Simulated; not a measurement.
# CuF3Rb, a composed functional: a self-consistent calculation at fixed positions

Program: an electronic-structure code (development build), plane waves with its own PAW datasets. The cell is a known structure type with other elements put in, at an estimated volume. It was generated, and needn't be a real material.

## Input

Lengths are in Å, energies in eV and positions fractional. Keys for the starting density, mixing and convergence are left out.

```yaml
crystal:
  lattice:
    - [4.27084, 0.0, 0.0]
    - [0.0, 4.27084, 0.0]
    - [0.0, 0.0, 4.27084]
  atoms:
    - { symbol: Cu, position: [0.5, 0.5, 0.5], spin: 1.0 }
    - { symbol: F, position: [0.5, 0.5, 0.0], spin: 0.0 }
    - { symbol: F, position: [0.0, 0.5, 0.5], spin: 0.0 }
    - { symbol: F, position: [0.5, 0.0, 0.5], spin: 0.0 }
    - { symbol: Rb, position: [0.0, 0.0, 0.0], spin: 0.0 }
kpoints:
  mp_grid: { grid: [4, 4, 4], shift: [0, 0, 0] }
magnetization:
  spin_polarized: true
scf:
  occupations: { method: cold, width: 0.2998 }
hamiltonian:
  pseudopotentials: { kind: paw }
  xc: { exchange: pbe, correlation: pbe, exx: { coeff: 0.099 } }
basis:
  ecutwfc: 420
```

## Result

- Free energy: -12319.7432 eV per cell, -2463.9486 eV per atom (its zero depends on the PAW datasets)
- Energy extrapolated to zero smearing: -12319.7332 eV per cell
- Valence electrons: 49
- k-points at the start of the run: 10
- Spin: collinear
- Total spin moment of the cell: about 1.0 μB

Electrons near each atom are the smooth valence density's integral over a sphere (radii in Å: Cu 1.40, F 0.96, Rb 1.40). The spheres may overlap, only waves up to 11 Å⁻¹ are summed, and the values aren't ionic charges. The spin moments are the program's own, from other spheres that don't overlap.

| Atom | Electrons | Spin moment, μB |
|---|---|---|
| Cu 1 | 18.12 | 0.74 |
| F 2 | 6.67 | 0.09 |
| F 3 | 6.67 | 0.09 |
| F 4 | 6.67 | 0.09 |
| Rb 5 | 7.49 | 0.00 |

Long-wave Fourier components of the smooth valence density, as its integral over the cell times exp(-iG·r), in electrons:

| h k l | d, Å | Re | Im |
|---|---|---|---|
| 0 0 1 | 4.271 | -16.6 | 0.00 |
| 0 1 0 | 4.271 | -16.6 | 0.00 |
| 1 0 0 | 4.271 | -16.6 | 0.00 |
| 0 1 1 | 3.020 | 13.1 | 0.00 |
| 0 1 -1 | 3.020 | 13.1 | 0.00 |
| 1 0 1 | 3.020 | 13.1 | 0.00 |
| 1 0 -1 | 3.020 | 13.1 | 0.00 |
| 1 1 0 | 3.020 | 13.1 | 0.00 |
| 1 -1 0 | 3.020 | 13.1 | 0.00 |
| 1 1 1 | 2.466 | 4.53 | 0.00 |
| 1 1 -1 | 2.466 | 4.53 | 0.00 |
| 1 -1 1 | 2.466 | 4.53 | 0.00 |
| 1 -1 -1 | 2.466 | 4.53 | 0.00 |
| 0 0 2 | 2.135 | 27.0 | 0.00 |

A later search on this cell and these settings reached a state 11 meV per atom lower, so the state above isn't the ground state.
